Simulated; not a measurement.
# Zn6V2, r2SCAN: a self-consistent calculation at fixed positions

Program: an electronic-structure code (development build), plane waves with its own PAW datasets. The cell is a crystal's, with a point defect. It was generated, and needn't be a real material.

## Input

Lengths are in Å, energies in eV and positions fractional. Keys for the starting density, mixing and convergence are left out.

```yaml
crystal:
  lattice:
    - [7.803756, -0.014227, -0.010878]
    - [-0.007113, 3.924932, -0.011168]
    - [-0.005439, -0.011168, 3.882173]
  atoms:
    - { symbol: Zn, position: [0.990405, 0.018562, 0.997716] }
    - { symbol: V, position: [0.511584, 0.020538, 0.038715] }
    - { symbol: V, position: [0.971365, 0.472647, 0.504716] }
    - { symbol: Zn, position: [0.491416, 0.486895, 0.507893] }
    - { symbol: Zn, position: [0.271383, 0.0151, 0.547665] }
    - { symbol: Zn, position: [0.751251, 0.011526, 0.521223] }
    - { symbol: Zn, position: [0.249065, 0.543437, 0.971607] }
    - { symbol: Zn, position: [0.777357, 0.423009, 0.003904] }
kpoints:
  mp_grid: { grid: [3, 5, 5], shift: [0.5, 0.5, 0.0] }
magnetization:
  spin_polarized: false
scf:
  occupations: { method: fermi_dirac }
  lower_state_search: "off"
hamiltonian:
  pseudopotentials: { kind: paw }
  xc: r2scan
basis:
  ecutwfc: 500
```

## Result

- Free energy: -25785.6854 eV per cell, -3223.2107 eV per atom (its zero depends on the PAW datasets)
- Energy extrapolated to zero smearing: -25785.5494 eV per cell
- Valence electrons: 98
- k-points at the start of the run: 38
- Spin: not polarised

Electrons near each atom are the smooth valence density's integral over a sphere (radii in Å: Zn 1.40, V 1.40). The spheres may overlap, only waves up to 11 Å⁻¹ are summed, and the values aren't ionic charges.

| Atom | Electrons |
|---|---|
| Zn 1 | 11.49 |
| V 2 | 12.01 |
| V 3 | 12.12 |
| Zn 4 | 11.42 |
| Zn 5 | 11.45 |
| Zn 6 | 11.60 |
| Zn 7 | 11.36 |
| Zn 8 | 11.70 |

Long-wave Fourier components of the smooth valence density, as the integral over the cell of the density times exp(-iG·r), in electrons:

| h k l | d, Å | Re | Im |
|---|---|---|---|
| 1 0 0 | 7.804 | 0.41 | 3.02 |
| 0 1 0 | 3.925 | 1.42 | -8.40 |
| 2 0 0 | 3.902 | 0.55 | 10.1 |
| 0 0 1 | 3.882 | 0.07 | 4.12 |
| 1 -1 0 | 3.511 | -9.36 | 2.28 |
| 1 1 0 | 3.501 | 4.45 | -0.32 |
| 1 0 -1 | 3.480 | -0.41 | -2.18 |
| 1 0 1 | 3.472 | 6.45 | 1.42 |
| 2 -1 0 | 2.772 | -2.89 | -2.60 |
| 0 1 -1 | 2.768 | 1.06 | -0.07 |
| 2 1 0 | 2.762 | 1.12 | -4.95 |
| 2 0 -1 | 2.756 | 1.06 | 2.48 |
| 0 1 1 | 2.752 | 0.36 | -0.36 |
| 2 0 1 | 2.748 | -0.89 | -8.96 |

This state isn't known to be the ground state.
